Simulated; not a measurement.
# Cu2Cr4Se7, a composed functional: a self-consistent calculation at fixed positions

Program: an electronic-structure code (development build), plane waves with its own PAW datasets. The cell is a crystal's, with a point defect. It was generated, and needn't be a real material.

## Input

Lengths are in Å, energies in eV and positions fractional. Keys for the starting density, mixing and convergence are left out.

```yaml
crystal:
  lattice:
    - [-0.011431, 5.19452, 5.079668]
    - [5.192384, 0.148985, 4.919252]
    - [5.570957, 5.412678, -0.229589]
  atoms:
    - { symbol: Cu, position: [0.097218, 0.119094, 0.131998] }
    - { symbol: Cu, position: [0.862774, 0.880751, 0.87261] }
    - { symbol: Cr, position: [0.507999, 0.461822, 0.514175] }
    - { symbol: Cr, position: [0.973317, 0.474815, 0.545635] }
    - { symbol: Cr, position: [0.465687, 0.485043, 0.018673] }
    - { symbol: Cr, position: [0.472259, 0.007742, 0.489034] }
    - { symbol: Se, position: [0.241441, 0.238945, 0.291353] }
    - { symbol: Se, position: [0.279085, 0.733119, 0.741151] }
    - { symbol: Se, position: [0.317888, 0.200829, 0.719158] }
    - { symbol: Se, position: [0.740111, 0.22143, 0.269298] }
    - { symbol: Se, position: [0.741826, 0.729841, 0.738797] }
    - { symbol: Se, position: [0.279939, 0.703613, 0.265669] }
    - { symbol: Se, position: [0.735562, 0.75403, 0.26935] }
kpoints:
  mp_grid: { grid: [3, 3, 3], shift: [0.0, 0.5, 0.0] }
magnetization:
  spin_polarized: false
scf:
  occupations: { method: fermi_dirac }
  lower_state_search: "off"
hamiltonian:
  pseudopotentials: { kind: paw }
  xc: { exchange: { b88: 0.15, rpbe: 0.85 }, correlation: pbe }
basis:
  ecutwfc: 420
```

## Result

- Free energy: -65121.0390 eV per cell, -5009.3107 eV per atom (its zero depends on the PAW datasets)
- Energy extrapolated to zero smearing: -65120.6439 eV per cell
- Valence electrons: 206
- k-points at the start of the run: 14
- Spin: not polarised

Electrons near each atom are the smooth valence density's integral over a sphere (radii in Å: Cu 1.40, Cr 1.40, Se 1.40). The spheres may overlap, only waves up to 11 Å⁻¹ are summed, and the values aren't ionic charges.

| Atom | Electrons |
|---|---|
| Cu 1 | 18.61 |
| Cu 2 | 18.27 |
| Cr 3 | 13.21 |
| Cr 4 | 12.98 |
| Cr 5 | 13.15 |
| Cr 6 | 13.69 |
| Se 7 | 15.23 |
| Se 8 | 15.12 |
| Se 9 | 15.18 |
| Se 10 | 15.20 |
| Se 11 | 15.05 |
| Se 12 | 15.01 |
| Se 13 | 14.99 |

Long-wave Fourier components of the smooth valence density, as its integral over the cell times exp(-iG·r), in electrons:

| h k l | d, Å | Re | Im |
|---|---|---|---|
| 0 0 1 | 6.361 | -13.6 | -12.1 |
| 1 0 0 | 6.029 | -12.1 | -11.5 |
| 1 1 1 | 6.002 | 10.6 | -12.6 |
| 0 1 0 | 5.789 | 2.34 | 7.89 |
| 0 1 1 | 5.367 | -15.4 | 4.52 |
| 1 0 1 | 5.220 | 14.7 | 0.41 |
| 1 1 0 | 5.104 | -11.0 | 1.19 |
| 1 1 2 | 3.877 | -20.7 | -1.41 |
| 1 0 -1 | 3.842 | 23.1 | 5.57 |
| 0 1 -1 | 3.667 | 42.1 | 9.07 |
| 2 1 1 | 3.632 | -16.9 | -4.32 |
| 1 -1 0 | 3.620 | 41.6 | 2.38 |
| 1 2 1 | 3.569 | -42.8 | -4.35 |
| 0 1 2 | 3.352 | -39.0 | -7.97 |

This state isn't known to be the ground state.
